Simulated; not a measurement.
# Mg2Na2As, a composed functional: a self-consistent calculation at fixed positions

Program: an electronic-structure code (development build), plane waves with its own PAW datasets. The cell is a crystal's, with a point defect. It was generated, and needn't be a real material.

## Input

Lengths are in Å, energies in eV and positions fractional. Keys for the starting density, mixing and convergence are left out.

```yaml
crystal:
  lattice:
    - [4.599132, 0.006026, -0.114842]
    - [0.006026, 4.393166, -0.050727]
    - [-0.185378, -0.081884, 6.867938]
  atoms:
    - { symbol: Mg, position: [0.022244, 0.961978, 0.998783] }
    - { symbol: Mg, position: [0.446213, 0.451868, 0.018463] }
    - { symbol: Na, position: [0.487898, 0.911711, 0.64012] }
    - { symbol: Na, position: [0.974616, 0.509716, 0.381637] }
    - { symbol: As, position: [0.559539, 0.985374, 0.251381] }
kpoints:
  mp_grid: { grid: [4, 4, 3], shift: [0.5, 0.0, 0.5] }
magnetization:
  spin_polarized: false
scf:
  occupations: { method: fermi_dirac }
  lower_state_search: "off"
hamiltonian:
  pseudopotentials: { kind: paw }
  xc: { exchange: { pbe: 0.2, b88: 0.8 }, correlation: pbe }
basis:
  ecutwfc: 420
```

## Result

- Free energy: -11692.6299 eV per cell, -2338.5260 eV per atom (its zero depends on the PAW datasets)
- Energy extrapolated to zero smearing: -11692.6024 eV per cell
- Valence electrons: 53
- k-points at the start of the run: 24
- Spin: not polarised

Electrons near each atom are the smooth valence density's integral over a sphere (radii in Å: Mg 1.40, Na 1.40, As 1.40). The spheres may overlap, only waves up to 11 Å⁻¹ are summed, and the values aren't ionic charges.

| Atom | Electrons |
|---|---|
| Mg 1 | 8.81 |
| Mg 2 | 8.87 |
| Na 3 | 8.30 |
| Na 4 | 8.22 |
| As 5 | 14.04 |

Long-wave Fourier components of the smooth valence density, as its integral over the cell times exp(-iG·r), in electrons:

| h k l | d, Å | Re | Im |
|---|---|---|---|
| 0 0 1 | 6.860 | 6.73 | -14.0 |
| 1 0 0 | 4.594 | -11.4 | 1.31 |
| 0 1 0 | 4.392 | 11.3 | 5.04 |
| 1 0 -1 | 3.912 | -5.37 | -5.72 |
| 0 1 -1 | 3.739 | 3.22 | -2.16 |
| 1 0 1 | 3.729 | 5.04 | -2.86 |
| 0 1 1 | 3.660 | -0.43 | -4.14 |
| 0 0 2 | 3.430 | 2.91 | -1.23 |
| 1 1 0 | 3.178 | -9.36 | 3.26 |
| 1 -1 0 | 3.172 | -8.10 | 3.94 |
| 1 1 -1 | 2.943 | 15.0 | -1.48 |
| 1 -1 -1 | 2.900 | 20.6 | -11.0 |
| 1 -1 1 | 2.859 | 22.8 | 4.53 |
| 1 1 1 | 2.827 | 26.1 | 16.6 |

This state isn't known to be the ground state.
